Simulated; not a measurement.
# Na2Cd2N6Li6, r2SCAN: a self-consistent calculation at fixed positions

Program: an electronic-structure code (development build), plane waves with its own PAW datasets. The cell is a known structure type with other elements put in, at an estimated volume. It was generated, and needn't be a real material.

## Input

Lengths are in Å, energies in eV and positions fractional. Keys for the starting density, mixing and convergence are left out.

```yaml
crystal:
  lattice:
    - [5.85529, 0.0, 0.0]
    - [-2.927645, 5.070837, 0.0]
    - [-2.927645, 1.690279, 6.357972]
  atoms:
    - { symbol: Na, position: [0.33731, 0.66269, 0.01193] }
    - { symbol: Na, position: [0.66269, 0.33731, 0.98807] }
    - { symbol: Cd, position: [0.06643, 0.93357, 0.19929] }
    - { symbol: Cd, position: [0.93357, 0.06643, 0.80071] }
    - { symbol: "N", position: [0.20767, 0.09463, 0.73081] }
    - { symbol: "N", position: [0.90537, 0.38223, 0.73081] }
    - { symbol: "N", position: [0.61777, 0.79233, 0.73081] }
    - { symbol: "N", position: [0.79233, 0.90537, 0.26919] }
    - { symbol: "N", position: [0.09463, 0.61777, 0.26919] }
    - { symbol: "N", position: [0.38223, 0.20767, 0.26919] }
    - { symbol: Li, position: [0.2349, 0.523, 0.6079] }
    - { symbol: Li, position: [0.477, 0.104, 0.6079] }
    - { symbol: Li, position: [0.896, 0.7651, 0.6079] }
    - { symbol: Li, position: [0.7651, 0.477, 0.3921] }
    - { symbol: Li, position: [0.523, 0.896, 0.3921] }
    - { symbol: Li, position: [0.104, 0.2349, 0.3921] }
kpoints:
  mp_grid: { grid: [4, 4, 3], shift: [0.5, 0.5, 0.0] }
magnetization:
  spin_polarized: false
scf:
  occupations: { method: fermi_dirac }
  lower_state_search: "off"
hamiltonian:
  pseudopotentials: { kind: paw }
  xc: r2scan
basis:
  ecutwfc: 500
```

## Result

- Free energy: -23042.6396 eV per cell, -1440.1650 eV per atom (its zero depends on the PAW datasets)
- Energy extrapolated to zero smearing: -23042.5167 eV per cell
- Valence electrons: 106
- k-points at the start of the run: 24
- Spin: not polarised

Electrons near each atom are the smooth valence density's integral over a sphere (radii in Å: Na 1.40, Cd 1.40, N 1.02, Li 1.40). The spheres may overlap, only waves up to 11 Å⁻¹ are summed, and the values aren't ionic charges.

| Atom | Electrons |
|---|---|
| Na 1 | 8.29 |
| Na 2 | 8.29 |
| Cd 3 | 20.44 |
| Cd 4 | 20.44 |
| N 5 | 4.90 |
| N 6 | 4.90 |
| N 7 | 4.90 |
| N 8 | 4.90 |
| N 9 | 4.90 |
| N 10 | 4.90 |
| Li 11 | 3.30 |
| Li 12 | 3.30 |
| Li 13 | 3.30 |
| Li 14 | 3.30 |
| Li 15 | 3.30 |
| Li 16 | 3.30 |

Long-wave Fourier components of the smooth valence density, as its integral over the cell times exp(-iG·r), in electrons:

| h k l | d, Å | Re | Im |
|---|---|---|---|
| 0 0 1 | 6.358 | 12.2 | 0.00 |
| 0 1 0 | 4.901 | 25.2 | 0.00 |
| 1 0 0 | 4.901 | 25.2 | 0.00 |
| 1 -1 -1 | 4.901 | 25.2 | 0.00 |
| 0 1 1 | 4.477 | 15.7 | 0.00 |
| 1 0 -1 | 4.477 | 15.7 | 0.00 |
| 1 -1 0 | 4.477 | 15.7 | 0.00 |
| 0 1 -1 | 3.474 | -11.9 | 0.00 |
| 1 0 1 | 3.474 | -11.9 | 0.00 |
| 1 -1 -2 | 3.474 | -11.9 | 0.00 |
| 0 0 2 | 3.179 | -27.2 | 0.00 |
| 0 1 2 | 3.049 | -19.4 | 0.00 |
| 1 0 -2 | 3.049 | -19.4 | 0.00 |
| 1 -1 1 | 3.049 | -19.4 | 0.00 |

This state isn't known to be the ground state.
